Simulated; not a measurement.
# RbZn4As3, r2SCAN: a self-consistent calculation at fixed positions

Program: an electronic-structure code (development build), plane waves with its own PAW datasets. The cell is a known structure type with other elements put in, at an estimated volume, with no exact symmetry. It was generated, and needn't be a real material.

## Input

Lengths are in Å, energies in eV and positions fractional. Keys for the starting density, mixing and convergence are left out.

```yaml
crystal:
  lattice:
    - [4.11818341, 0.02064321, -0.0066956]
    - [0.02064321, 4.19737236, -0.04614184]
    - [-0.01662189, -0.11454173, 9.95001687]
  atoms:
    - { symbol: Rb, position: [0.991107, 0.994713, 0.498736] }
    - { symbol: Zn, position: [0.066048, 0.427053, 0.170973] }
    - { symbol: Zn, position: [0.487775, 0.988027, 0.16025] }
    - { symbol: Zn, position: [0.983393, 0.475369, 0.825589] }
    - { symbol: Zn, position: [0.515476, 0.026315, 0.825786] }
    - { symbol: As, position: [0.472637, 0.477777, 0.313523] }
    - { symbol: As, position: [0.548195, 0.496402, 0.7089] }
    - { symbol: As, position: [0.035502, 0.962188, 0.984641] }
kpoints:
  mp_grid: { grid: [5, 4, 2], shift: [0.0, 0.5, 0.5] }
magnetization:
  spin_polarized: false
scf:
  occupations: { method: fermi_dirac }
  lower_state_search: "off"
hamiltonian:
  pseudopotentials: { kind: paw }
  xc: r2scan
basis:
  ecutwfc: 500
```

## Result

- Free energy: -31176.2503 eV per cell, -3897.0313 eV per atom (its zero depends on the PAW datasets)
- Energy extrapolated to zero smearing: -31176.2496 eV per cell
- Valence electrons: 102
- k-points at the start of the run: 20
- Spin: not polarised

Electrons near each atom are the smooth valence density's integral over a sphere (radii in Å: Rb 1.40, Zn 1.40, As 1.40). The spheres may overlap, only waves up to 11 Å⁻¹ are summed, and the values aren't ionic charges.

| Atom | Electrons |
|---|---|
| Rb 1 | 7.46 |
| Zn 2 | 11.36 |
| Zn 3 | 11.23 |
| Zn 4 | 11.54 |
| Zn 5 | 11.42 |
| As 6 | 14.25 |
| As 7 | 14.48 |
| As 8 | 14.24 |

Long-wave Fourier components of the smooth valence density, as its integral over the cell times exp(-iG·r), in electrons:

| h k l | d, Å | Re | Im |
|---|---|---|---|
| 0 0 1 | 9.948 | 19.0 | 2.58 |
| 0 0 2 | 4.974 | -23.1 | 4.25 |
| 0 1 0 | 4.196 | -5.71 | -5.66 |
| 1 0 0 | 4.118 | -6.83 | -3.50 |
| 0 1 -1 | 3.898 | 16.3 | 0.42 |
| 0 1 1 | 3.836 | 12.4 | 0.10 |
| 1 0 -1 | 3.809 | 22.8 | -5.52 |
| 1 0 1 | 3.801 | 1.62 | -3.09 |
| 0 0 3 | 3.316 | -11.9 | -3.64 |
| 0 1 -2 | 3.244 | 31.8 | 8.85 |
| 1 0 -2 | 3.177 | 31.5 | -3.08 |
| 0 1 2 | 3.172 | 31.4 | 5.71 |
| 1 0 2 | 3.167 | 28.0 | -1.55 |
| 1 1 0 | 2.954 | 0.53 | -0.81 |

This state isn't known to be the ground state.
